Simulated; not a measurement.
# Ho2Cu4, r2SCAN: a self-consistent calculation at fixed positions

Program: an electronic-structure code (development build), plane waves with its own PAW datasets. The cell is strained, with displaced atoms. It was generated, and needn't be a real material.

## Input

Lengths are in Å, energies in eV and positions fractional. Keys for the starting density, mixing and convergence are left out.

```yaml
crystal:
  lattice:
    - [-2.095023, 3.37073, 3.497463]
    - [4.25491, -0.008515, 0.046105]
    - [2.081574, 3.394542, -3.527522]
  atoms:
    - { symbol: Ho, position: [0.799598, 0.601467, 0.688995] }
    - { symbol: Ho, position: [0.276067, 0.486583, 0.308631] }
    - { symbol: Cu, position: [0.224636, 0.165604, 0.825304] }
    - { symbol: Cu, position: [0.614963, 0.166941, 0.222482] }
    - { symbol: Cu, position: [0.749259, 0.819349, 0.097668] }
    - { symbol: Cu, position: [0.449408, 0.851699, 0.727472] }
kpoints:
  mp_grid: { grid: [4, 5, 4], shift: [0.5, 0.0, 0.5] }
magnetization:
  spin_polarized: false
scf:
  occupations: { method: fermi_dirac }
  lower_state_search: standard
hamiltonian:
  pseudopotentials: { kind: paw }
  xc: r2scan
basis:
  ecutwfc: 500
```

## Result

- Free energy: -49180.7776 eV per cell, -8196.7963 eV per atom (its zero depends on the PAW datasets)
- Energy extrapolated to zero smearing: -49180.3980 eV per cell
- Valence electrons: 118
- k-points at the start of the run: 40
- Spin: not polarised

Electrons near each atom are the smooth valence density's integral over a sphere (radii in Å: Ho 1.40, Cu 1.40). The spheres may overlap, only waves up to 11 Å⁻¹ are summed, and the values aren't ionic charges.

| Atom | Electrons |
|---|---|
| Ho 1 | 19.06 |
| Ho 2 | 19.09 |
| Cu 3 | 18.70 |
| Cu 4 | 18.86 |
| Cu 5 | 18.95 |
| Cu 6 | 18.85 |

Long-wave Fourier components of the smooth valence density, as the integral over the cell of the density times exp(-iG·r), in electrons:

| h k l | d, Å | Re | Im |
|---|---|---|---|
| 0 0 1 | 4.910 | 9.52 | 5.37 |
| 1 0 0 | 4.866 | -23.9 | 5.58 |
| 0 1 0 | 3.681 | 4.44 | 7.52 |
| 1 -1 -1 | 3.610 | -7.63 | -7.04 |
| 1 -1 0 | 3.607 | 9.74 | 5.38 |
| 0 1 1 | 3.595 | 3.87 | 6.06 |
| 1 0 -1 | 3.535 | -10.4 | 2.54 |
| 1 0 1 | 3.382 | 11.1 | 13.6 |
| 0 1 -1 | 2.555 | 27.9 | -7.45 |
| 1 1 0 | 2.538 | -32.7 | 2.39 |
| 1 -1 -2 | 2.503 | 19.6 | -4.35 |
| 1 -1 1 | 2.501 | 29.2 | 7.23 |
| 2 -1 -1 | 2.496 | -26.5 | 3.02 |
| 1 1 1 | 2.481 | 42.8 | -15.5 |

This state isn't known to be the ground state. Spin polarisation was switched off, and a magnetic state may lie much lower.
